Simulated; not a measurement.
# PdLi2O2, PBE0: a self-consistent calculation at fixed positions

Program: an electronic-structure code (development build), plane waves with its own PAW datasets. The cell matches entry 1528454 of the Crystallography Open Database, at 1.000 times its volume per atom.

## Input

Lengths are in Å, energies in eV and positions fractional. Keys for the starting density, mixing and convergence are left out.

```yaml
crystal:
  lattice:
    - [0.0, 2.975144, 0.0]
    - [3.740182, 0.0, 0.0]
    - [1.870091, 1.487572, -4.677227]
  atoms:
    - { symbol: Pd, position: [0.0, 0.0, 0.0], spin: 1.0 }
    - { symbol: Li, position: [0.265, 0.265, 0.47], spin: 0.0 }
    - { symbol: Li, position: [0.735, 0.735, 0.53], spin: 0.0 }
    - { symbol: O, position: [0.643, 0.143, 0.714], spin: 0.0 }
    - { symbol: O, position: [0.357, 0.857, 0.286], spin: 0.0 }
kpoints:
  mp_grid: { grid: [4, 3, 2], shift: [0, 0, 0] }
magnetization:
  spin_polarized: true
scf:
  occupations: { method: gaussian, width: 0.0661 }
hamiltonian:
  pseudopotentials: { kind: paw }
  xc: pbe0
basis:
  ecutwfc: 420
```

## Result

The hybrid ran on the mesh above. Its free energy and density were then corrected to a 6×5×4 mesh, by adding the change that a PBE run showed between the two meshes.

- Free energy: -8520.7154 eV per cell, -1704.1431 eV per atom (its zero depends on the PAW datasets)
- Valence electrons: 36
- k-points at the start of the run: 14
- Spin: collinear, with every site's spin moment under 0.01 μB

Electrons near each atom are the smooth valence density's integral over a sphere (radii in Å: Pd 1.40, Li 1.40, O 0.95). The spheres may overlap, only waves up to 11 Å⁻¹ are summed, and the values aren't ionic charges.

| Atom | Electrons |
|---|---|
| Pd 1 | 17.75 |
| Li 2 | 3.92 |
| Li 3 | 3.92 |
| O 4 | 5.78 |
| O 5 | 5.78 |

Long-wave Fourier components of the smooth valence density, as its integral over the cell times exp(-iG·r), in electrons:

| h k l | d, Å | Re | Im |
|---|---|---|---|
| 0 0 1 | 4.677 | 7.76 | 0.00 |
| 0 1 0 | 3.473 | 18.4 | 0.00 |
| 0 1 1 | 3.473 | 18.4 | 0.00 |
| 1 0 0 | 2.835 | 5.39 | 0.00 |
| 1 0 1 | 2.835 | 5.39 | 0.00 |
| 0 1 2 | 2.395 | 3.39 | 0.00 |
| 0 1 -1 | 2.395 | 3.39 | 0.00 |
| 0 0 2 | 2.339 | 5.77 | 0.00 |
| 1 1 1 | 2.328 | 5.07 | 0.00 |
| 1 -1 0 | 2.328 | 5.07 | 0.00 |
| 1 0 2 | 2.152 | 15.4 | 0.00 |
| 1 0 -1 | 2.152 | 15.4 | 0.00 |
| 1 1 0 | 2.084 | 6.37 | 0.00 |
| 1 1 2 | 2.084 | 6.37 | 0.00 |

This state isn't known to be the ground state.
